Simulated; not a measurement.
# Ru2F6, PBE: a self-consistent calculation at fixed positions

Program: an electronic-structure code (development build), plane waves with its own PAW datasets. The cell matches entry 2310598 of the Crystallography Open Database, at 0.989 times its volume per atom.

## Input

Lengths are in Å, energies in eV and positions fractional. Keys for the starting density, mixing and convergence are left out.

```yaml
crystal:
  lattice:
    - [5.38821343, 0.0, 0.0]
    - [3.11591774, 4.3958974, 0.0]
    - [3.11591774, 1.61065536, 4.09019002]
  atoms:
    - { symbol: Ru, position: [0.0, 0.0, 0.0], spin: 2, spin_axis: [0.57828, 0.29892, 0.7591] }
    - { symbol: Ru, position: [0.5, 0.5, 0.5], spin: -2, spin_axis: [0.57828, 0.29892, 0.7591] }
    - { symbol: F, position: [0.9, 0.6, 0.25] }
    - { symbol: F, position: [0.25, 0.9, 0.6] }
    - { symbol: F, position: [0.6, 0.25, 0.9] }
    - { symbol: F, position: [0.1, 0.4, 0.75] }
    - { symbol: F, position: [0.75, 0.1, 0.4] }
    - { symbol: F, position: [0.4, 0.75, 0.1] }
kpoints:
  mp_grid: { grid: [5, 5, 5], shift: [0.5, 0.5, 0.5] }
magnetization:
  noncollinear: true
  spin_orbit: false
scf:
  occupations: { method: fermi_dirac }
hamiltonian:
  pseudopotentials: { kind: paw }
  xc: pbe
basis:
  ecutwfc: 420
```

## Result

- Free energy: -16603.4401 eV per cell, -2075.4300 eV per atom (its zero depends on the PAW datasets)
- Energy extrapolated to zero smearing: -16603.3617 eV per cell
- Valence electrons: 74
- k-points at the start of the run: 125 (the crystal's symmetry wasn't imposed)
- Spin: spinor wavefunctions
- Total spin moment of the cell: about (1.1, 0.6, 1.4) μB

Electrons near each atom are the smooth valence density's integral over a sphere (radii in Å: Ru 1.40, F 0.96). The spheres may overlap, only waves up to 11 Å⁻¹ are summed, and the values aren't ionic charges. The spin moments are the program's own, under a smooth weight round each atom that overlaps its neighbours', so an atom can show some of a neighbour's spin and they needn't add up to the total.

| Atom | Electrons | Spin moment (x, y, z), μB |
|---|---|---|
| Ru 1 | 15.54 | 0.39, 0.20, 0.52 |
| Ru 2 | 15.54 | 0.39, 0.20, 0.52 |
| F 3 | 6.74 | 0.08, 0.04, 0.10 |
| F 4 | 6.74 | 0.08, 0.04, 0.10 |
| F 5 | 6.74 | 0.08, 0.04, 0.10 |
| F 6 | 6.74 | 0.08, 0.04, 0.10 |
| F 7 | 6.74 | 0.08, 0.04, 0.10 |
| F 8 | 6.74 | 0.08, 0.04, 0.10 |

Long-wave Fourier components of the smooth valence density, as its integral over the cell times exp(-iG·r), in electrons:

| h k l | d, Å | Re | Im |
|---|---|---|---|
| 1 0 1 | 3.634 | 23.9 | 0.00 |
| 1 1 0 | 3.634 | 23.9 | 0.00 |
| 0 1 1 | 3.634 | 23.9 | 0.00 |
| 1 2 1 | 2.676 | 15.3 | 0.00 |
| 2 1 1 | 2.676 | 15.3 | 0.00 |
| 1 1 2 | 2.676 | 15.3 | 0.00 |
| 1 -1 0 | 2.474 | 1.45 | 0.00 |
| 0 1 -1 | 2.474 | 1.45 | 0.00 |
| 1 0 -1 | 2.474 | 1.45 | 0.00 |
| 2 2 2 | 2.284 | -12.7 | 0.00 |
| 1 2 0 | 2.176 | 22.1 | 0.00 |
| 0 2 1 | 2.176 | -22.1 | 0.00 |
| 2 0 1 | 2.176 | 22.1 | 0.00 |
| 2 1 0 | 2.176 | -22.1 | 0.00 |

This state isn't known to be the ground state.
